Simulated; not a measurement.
# Fe2Cl2O2, B3LYP5: a self-consistent calculation at fixed positions

Program: an electronic-structure code (development build), plane waves with its own PAW datasets. The cell is strained, with displaced atoms. It was generated, and needn't be a real material.

## Input

Lengths are in Å, energies in eV and positions fractional. Keys for the starting density, mixing and convergence are left out.

```yaml
crystal:
  lattice:
    - [3.851385, -0.016392, -0.119901]
    - [-0.03344, 7.696478, -0.237163]
    - [-0.105512, -0.102306, 3.383539]
  atoms:
    - { symbol: Fe, position: [0.974278, 0.112986, 0.508329], spin: 4.0 }
    - { symbol: Fe, position: [0.51795, 0.880954, 0.996341], spin: 4.0 }
    - { symbol: Cl, position: [0.039098, 0.295431, 0.06319], spin: 0.0 }
    - { symbol: Cl, position: [0.506361, 0.700414, 0.470475], spin: 0.0 }
    - { symbol: O, position: [0.018868, 0.893146, 0.972331], spin: 0.0 }
    - { symbol: O, position: [0.516219, 0.096127, 0.485715], spin: 0.0 }
kpoints:
  mp_grid: { grid: [5, 3, 5], shift: [0, 0, 0] }
magnetization:
  spin_polarized: true
scf:
  occupations: { method: fermi_dirac }
hamiltonian:
  pseudopotentials: { kind: paw }
  xc: b3lyp5
basis:
  ecutwfc: 420
```

## Result

- Free energy: -12271.2516 eV per cell, -2045.2086 eV per atom (its zero depends on the PAW datasets)
- Energy extrapolated to zero smearing: -12271.2516 eV per cell
- Valence electrons: 58
- k-points at the start of the run: 38
- Spin: collinear
- Total spin moment of the cell: about 10.0 μB

Electrons near each atom are the smooth valence density's integral over a sphere (radii in Å: Fe 1.40, Cl 1.28, O 0.95). The spheres may overlap, only waves up to 11 Å⁻¹ are summed, and the values aren't ionic charges. The spin moments are the program's own, from other spheres that don't overlap.

| Atom | Electrons | Spin moment, μB |
|---|---|---|
| Fe 1 | 15.92 | 3.62 |
| Fe 2 | 15.76 | 3.81 |
| Cl 3 | 6.38 | 0.22 |
| Cl 4 | 6.39 | 0.23 |
| O 5 | 5.70 | 0.49 |
| O 6 | 5.74 | 0.47 |

Long-wave Fourier components of the smooth valence density, as its integral over the cell times exp(-iG·r), in electrons:

| h k l | d, Å | Re | Im |
|---|---|---|---|
| 0 1 0 | 7.685 | 27.7 | 0.68 |
| 1 0 0 | 3.846 | -0.19 | 2.44 |
| 0 2 0 | 3.843 | -1.95 | 0.11 |
| 1 -1 0 | 3.455 | 0.31 | 20.4 |
| 1 1 0 | 3.423 | 0.07 | -15.0 |
| 0 0 1 | 3.374 | -0.30 | -1.07 |
| 0 1 -1 | 3.162 | 0.92 | 12.3 |
| 0 1 1 | 3.022 | -1.58 | 15.2 |
| 1 -2 0 | 2.734 | -1.62 | 10.5 |
| 1 2 0 | 2.703 | 2.07 | -8.66 |
| 1 0 -1 | 2.619 | -6.73 | -2.97 |
| 0 2 -1 | 2.616 | -0.79 | 29.7 |
| 0 3 0 | 2.562 | -10.3 | -0.80 |
| 1 1 -1 | 2.510 | -11.1 | -2.35 |

This state isn't known to be the ground state. A hybrid can settle in a wrong state on a partly filled d or f shell, so these values are doubtful.
